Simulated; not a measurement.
# Fe6Ti3Sn3, r2SCAN +U: a self-consistent calculation at fixed positions

Program: an electronic-structure code (development build), plane waves with its own PAW datasets. The cell is a slab in vacuum. It was generated, and needn't be a real material.

## Input

Lengths are in Å, energies in eV and positions fractional. Keys for the starting density, mixing and convergence are left out.

```yaml
crystal:
  lattice:
    - [4.478164, 0.0, 0.0]
    - [2.212058, 3.796959, 0.0]
    - [0.0, 0.0, 18.250748]
  atoms:
    - { symbol: Fe, position: [0.396095, 0.411419, 0.073451] }
    - { symbol: Fe, position: [0.702206, 0.738609, 0.28056] }
    - { symbol: Fe, position: [0.048112, 0.061955, 0.469461] }
    - { symbol: Fe, position: [0.046679, 0.003214, 0.163048] }
    - { symbol: Fe, position: [0.393707, 0.394947, 0.366577] }
    - { symbol: Fe, position: [0.737257, 0.698494, 0.575449] }
    - { symbol: Ti, position: [0.701141, 0.704843, 0.121371] }
    - { symbol: Ti, position: [0.089788, 0.055016, 0.325204] }
    - { symbol: Ti, position: [0.438889, 0.329697, 0.52664] }
    - { symbol: Sn, position: [0.083053, 0.103053, 0.020384] }
    - { symbol: Sn, position: [0.462457, 0.362582, 0.220197] }
    - { symbol: Sn, position: [0.790198, 0.684363, 0.406941] }
kpoints:
  mp_grid: { grid: [5, 5, 1], shift: [0.5, 0.5, 0.0] }
magnetization:
  spin_polarized: false
scf:
  occupations: { method: fermi_dirac }
  lower_state_search: "off"
hamiltonian:
  pseudopotentials: { kind: paw }
  xc: r2scan
  hubbard:
    projectors: all-electron-ortho-atomic
    sites:
      - { species: Fe, l: d, u: 2.73, j: 0.57 }
      - { species: Ti, l: d, u: 6.9, j: 0.45 }
basis:
  ecutwfc: 500
```

## Result

- Free energy: -52505.8068 eV per cell, -4375.4839 eV per atom (its zero depends on the PAW datasets)
- Energy extrapolated to zero smearing: -52505.6714 eV per cell
- Valence electrons: 174
- k-points at the start of the run: 13
- Spin: not polarised

Electrons near each atom are the smooth valence density's integral over a sphere (radii in Å: Fe 1.40, Ti 1.40, Sn 1.40). The spheres may overlap, only waves up to 11 Å⁻¹ are summed, and the values aren't ionic charges.

| Atom | Electrons |
|---|---|
| Fe 1 | 15.70 |
| Fe 2 | 15.97 |
| Fe 3 | 15.59 |
| Fe 4 | 15.79 |
| Fe 5 | 15.87 |
| Fe 6 | 15.20 |
| Ti 7 | 10.74 |
| Ti 8 | 10.82 |
| Ti 9 | 10.56 |
| Sn 10 | 12.27 |
| Sn 11 | 12.52 |
| Sn 12 | 12.63 |

Eigenvalues of the Hubbard occupation matrices (for one spin):

- Fe 1 3d: 0.47 0.53 0.81 0.83 0.88
- Fe 2 3d: 0.52 0.53 0.84 0.84 0.87
- Fe 3 3d: 0.41 0.49 0.85 0.89 0.89
- Fe 4 3d: 0.47 0.49 0.86 0.87 0.87
- Fe 5 3d: 0.48 0.51 0.85 0.86 0.87
- Fe 6 3d: 0.23 0.45 0.90 0.93 0.96
- Ti 7 3d: 0.10 0.11 0.14 0.34 0.62
- Ti 8 3d: 0.10 0.11 0.28 0.38 0.45
- Ti 9 3d: 0.05 0.08 0.11 0.17 0.80

Long-wave Fourier components of the smooth valence density, as its integral over the cell times exp(-iG·r), in electrons:

| h k l | d, Å | Re | Im |
|---|---|---|---|
| 0 0 1 | 18.251 | -24.5 | -83.3 |
| 0 0 2 | 9.125 | 19.6 | -13.3 |
| 0 0 3 | 6.084 | -5.28 | -12.6 |
| 0 0 4 | 4.563 | -4.78 | -23.6 |
| 1 0 0 | 3.869 | -2.40 | 4.38 |
| 1 1 0 | 3.845 | 3.92 | -2.24 |
| 0 1 0 | 3.797 | -2.18 | -1.35 |
| 1 0 1 | 3.785 | -1.92 | -12.1 |
| 1 0 -1 | 3.785 | 3.28 | -19.1 |
| 1 1 1 | 3.763 | 18.9 | -9.99 |
| 1 1 -1 | 3.763 | 12.2 | 8.72 |
| 0 1 1 | 3.717 | 2.32 | -9.89 |
| 0 1 -1 | 3.717 | 5.71 | -8.94 |
| 0 0 5 | 3.650 | 0.71 | 8.58 |

A later search on this cell and these settings reached a state 4.9 meV per atom lower, so the state above isn't the ground state.
